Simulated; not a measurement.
# Cr2O4, PBE: a self-consistent calculation at fixed positions

Program: an electronic-structure code (development build), plane waves with its own PAW datasets. The cell is a known structure type with other elements put in, at an estimated volume. It was generated, and needn't be a real material.

## Input

Lengths are in Å, energies in eV and positions fractional. Keys for the starting density, mixing and convergence are left out.

```yaml
crystal:
  lattice:
    - [4.43861571, 0.0, 0.0]
    - [0.0, 4.43861571, 0.0]
    - [0.0, 0.0, 2.91773148]
  atoms:
    - { symbol: Cr, position: [0.0, 0.0, 0.0], spin: 2.0 }
    - { symbol: Cr, position: [0.5, 0.5, 0.5], spin: 2.0 }
    - { symbol: O, position: [0.304, 0.304, 0.0] }
    - { symbol: O, position: [0.696, 0.696, 0.0] }
    - { symbol: O, position: [0.804, 0.196, 0.5] }
    - { symbol: O, position: [0.196, 0.804, 0.5] }
kpoints:
  mp_grid: { grid: [4, 4, 6], shift: [0.5, 0.5, 0.5] }
magnetization:
  spin_polarized: true
scf:
  occupations: { method: fermi_dirac }
hamiltonian:
  pseudopotentials: { kind: paw }
  xc: pbe
basis:
  ecutwfc: 420
```

## Result

- Free energy: -9026.8197 eV per cell, -1504.4699 eV per atom (its zero depends on the PAW datasets)
- Energy extrapolated to zero smearing: -9026.7911 eV per cell
- Valence electrons: 52
- k-points at the start of the run: 9
- Spin: collinear
- Total spin moment of the cell: about 4.0 μB

Electrons near each atom are the smooth valence density's integral over a sphere (radii in Å: Cr 1.40, O 0.95). The spheres may overlap, only waves up to 11 Å⁻¹ are summed, and the values aren't ionic charges. The spin moments are the program's own, from other spheres that don't overlap.

| Atom | Electrons | Spin moment, μB |
|---|---|---|
| Cr 1 | 14.65 | 1.75 |
| Cr 2 | 14.65 | 1.75 |
| O 3 | 5.73 | -0.07 |
| O 4 | 5.73 | -0.07 |
| O 5 | 5.73 | -0.07 |
| O 6 | 5.73 | -0.07 |

Long-wave Fourier components of the smooth valence density, as its integral over the cell times exp(-iG·r), in electrons:

| h k l | d, Å | Re | Im |
|---|---|---|---|
| 1 1 0 | 3.139 | 20.9 | 0.00 |
| 1 -1 0 | 3.139 | 20.9 | 0.00 |
| 0 1 1 | 2.438 | 10.8 | 0.00 |
| 0 1 -1 | 2.438 | 10.8 | 0.00 |
| 1 0 1 | 2.438 | 10.8 | 0.00 |
| 1 0 -1 | 2.438 | 10.8 | 0.00 |
| 0 2 0 | 2.219 | 3.97 | 0.00 |
| 2 0 0 | 2.219 | 3.97 | 0.00 |
| 1 1 1 | 2.137 | -11.7 | 0.00 |
| 1 1 -1 | 2.137 | -11.7 | 0.00 |
| 1 -1 1 | 2.137 | 11.7 | 0.00 |
| 1 -1 -1 | 2.137 | 11.7 | 0.00 |
| 1 2 0 | 1.985 | 7.12 | 0.00 |
| 1 -2 0 | 1.985 | -7.12 | 0.00 |

This state isn't known to be the ground state.
